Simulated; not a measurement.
# Ta, PBE: a self-consistent calculation at fixed positions

Program: an electronic-structure code (development build), plane waves with its own PAW datasets. The cell matches entry 9008552 of the Crystallography Open Database, at 0.962 times its volume per atom.

## Input

Lengths are in Å, energies in eV and positions fractional. Keys for the starting density, mixing and convergence are left out.

```yaml
crystal:
  lattice:
    - [-1.63182571, 1.63182571, 1.63182571]
    - [1.63182571, -1.63182571, 1.63182571]
    - [1.63182571, 1.63182571, -1.63182571]
  atoms:
    - { symbol: Ta, position: [0.0, 0.0, 0.0] }
kpoints:
  mp_grid: { grid: [8, 8, 8], shift: [0.0, 0.0, 0.0] }
magnetization:
  spin_polarized: false
scf:
  occupations: { method: fermi_dirac, width: 0.0348 }
  lower_state_search: "off"
hamiltonian:
  pseudopotentials: { kind: paw }
  xc: pbe
basis:
  ecutwfc: 420
```

## Result

- Free energy: -9932.2550 eV per cell, -9932.2550 eV per atom (its zero depends on the PAW datasets)
- Energy extrapolated to zero smearing: -9932.2536 eV per cell
- Valence electrons: 13
- k-points at the start of the run: 29
- Spin: not polarised

Electrons near each atom are the smooth valence density's integral over a sphere (radii in Å: Ta 1.40). The spheres may overlap, only waves up to 11 Å⁻¹ are summed, and the values aren't ionic charges.

| Atom | Electrons |
|---|---|
| Ta 1 | 11.47 |

Long-wave Fourier components of the smooth valence density, as its integral over the cell times exp(-iG·r), in electrons:

| h k l | d, Å | Re | Im |
|---|---|---|---|
| 0 1 -1 | 2.308 | 4.49 | 0.00 |
| 1 0 0 | 2.308 | 4.49 | 0.00 |
| 0 0 1 | 2.308 | 4.49 | 0.00 |
| 0 1 0 | 2.308 | 4.49 | 0.00 |
| 1 0 -1 | 2.308 | 4.49 | 0.00 |
| 1 -1 0 | 2.308 | 4.49 | 0.00 |
| 1 1 -1 | 1.632 | 2.08 | 0.00 |
| 1 -1 1 | 1.632 | 2.08 | 0.00 |
| 1 -1 -1 | 1.632 | 2.08 | 0.00 |
| 1 0 1 | 1.332 | 0.93 | 0.00 |
| 0 1 1 | 1.332 | 0.93 | 0.00 |
| 0 1 -2 | 1.332 | 0.93 | 0.00 |
| 0 2 -1 | 1.332 | 0.93 | 0.00 |
| 1 0 -2 | 1.332 | 0.93 | 0.00 |

This state isn't known to be the ground state.
